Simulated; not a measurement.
# In2Nb2O8, r2SCAN: a self-consistent calculation at fixed positions

Program: an electronic-structure code (development build), plane waves with its own PAW datasets. The cell is strained, with displaced atoms. It was generated, and needn't be a real material.

## Input

Lengths are in Å, energies in eV and positions fractional. Keys for the starting density, mixing and convergence are left out.

```yaml
crystal:
  lattice:
    - [5.168178, -0.017535, 0.000841]
    - [-0.019672, 5.825599, -0.00486]
    - [-0.095018, -0.003747, 4.869543]
  atoms:
    - { symbol: In, position: [0.248819, 0.313241, 0.49978] }
    - { symbol: In, position: [0.748861, 0.682065, 0.505924] }
    - { symbol: Nb, position: [0.245777, 0.828315, 0.004915] }
    - { symbol: Nb, position: [0.749633, 0.1756, 0.003171] }
    - { symbol: O, position: [0.899994, 0.378754, 0.258914] }
    - { symbol: O, position: [0.594574, 0.378614, 0.741233] }
    - { symbol: O, position: [0.100181, 0.615877, 0.727774] }
    - { symbol: O, position: [0.394898, 0.607139, 0.270519] }
    - { symbol: O, position: [0.434449, 0.105776, 0.225803] }
    - { symbol: O, position: [0.060458, 0.106543, 0.785008] }
    - { symbol: O, position: [0.567383, 0.899753, 0.787635] }
    - { symbol: O, position: [0.933238, 0.903499, 0.211271] }
kpoints:
  mp_grid: { grid: [4, 3, 4], shift: [0.5, 0.5, 0.0] }
magnetization:
  spin_polarized: false
scf:
  occupations: { method: fermi_dirac }
  lower_state_search: "off"
hamiltonian:
  pseudopotentials: { kind: paw }
  xc: r2scan
basis:
  ecutwfc: 500
```

## Result

- Free energy: -24908.5741 eV per cell, -2075.7145 eV per atom (its zero depends on the PAW datasets)
- Energy extrapolated to zero smearing: -24908.5741 eV per cell
- Valence electrons: 100
- k-points at the start of the run: 24
- Spin: not polarised

Electrons near each atom are the smooth valence density's integral over a sphere (radii in Å: In 1.40, Nb 1.40, O 0.95). The spheres may overlap, only waves up to 11 Å⁻¹ are summed, and the values aren't ionic charges.

| Atom | Electrons |
|---|---|
| In 1 | 11.64 |
| In 2 | 11.49 |
| Nb 3 | 11.66 |
| Nb 4 | 12.00 |
| O 5 | 5.79 |
| O 6 | 5.78 |
| O 7 | 5.75 |
| O 8 | 5.74 |
| O 9 | 5.80 |
| O 10 | 5.80 |
| O 11 | 5.79 |
| O 12 | 5.80 |

Long-wave Fourier components of the smooth valence density, as its integral over the cell times exp(-iG·r), in electrons:

| h k l | d, Å | Re | Im |
|---|---|---|---|
| 0 1 0 | 5.825 | 2.18 | -1.24 |
| 1 0 0 | 5.167 | 0.29 | -0.04 |
| 0 0 1 | 4.870 | 1.50 | -0.17 |
| 1 -1 0 | 3.879 | -1.06 | 0.10 |
| 1 1 0 | 3.853 | 1.74 | 0.61 |
| 0 1 -1 | 3.739 | 19.8 | 0.00 |
| 0 1 1 | 3.733 | 18.6 | -0.51 |
| 1 0 -1 | 3.579 | 1.09 | 0.85 |
| 1 0 1 | 3.510 | -0.11 | 0.72 |
| 1 -1 -1 | 3.054 | -23.8 | -0.43 |
| 1 1 -1 | 3.045 | 24.4 | 0.73 |
| 1 -1 1 | 3.014 | -23.4 | 0.23 |
| 1 1 1 | 2.999 | 24.1 | -0.81 |
| 0 2 0 | 2.913 | -10.4 | -0.24 |

This state isn't known to be the ground state.
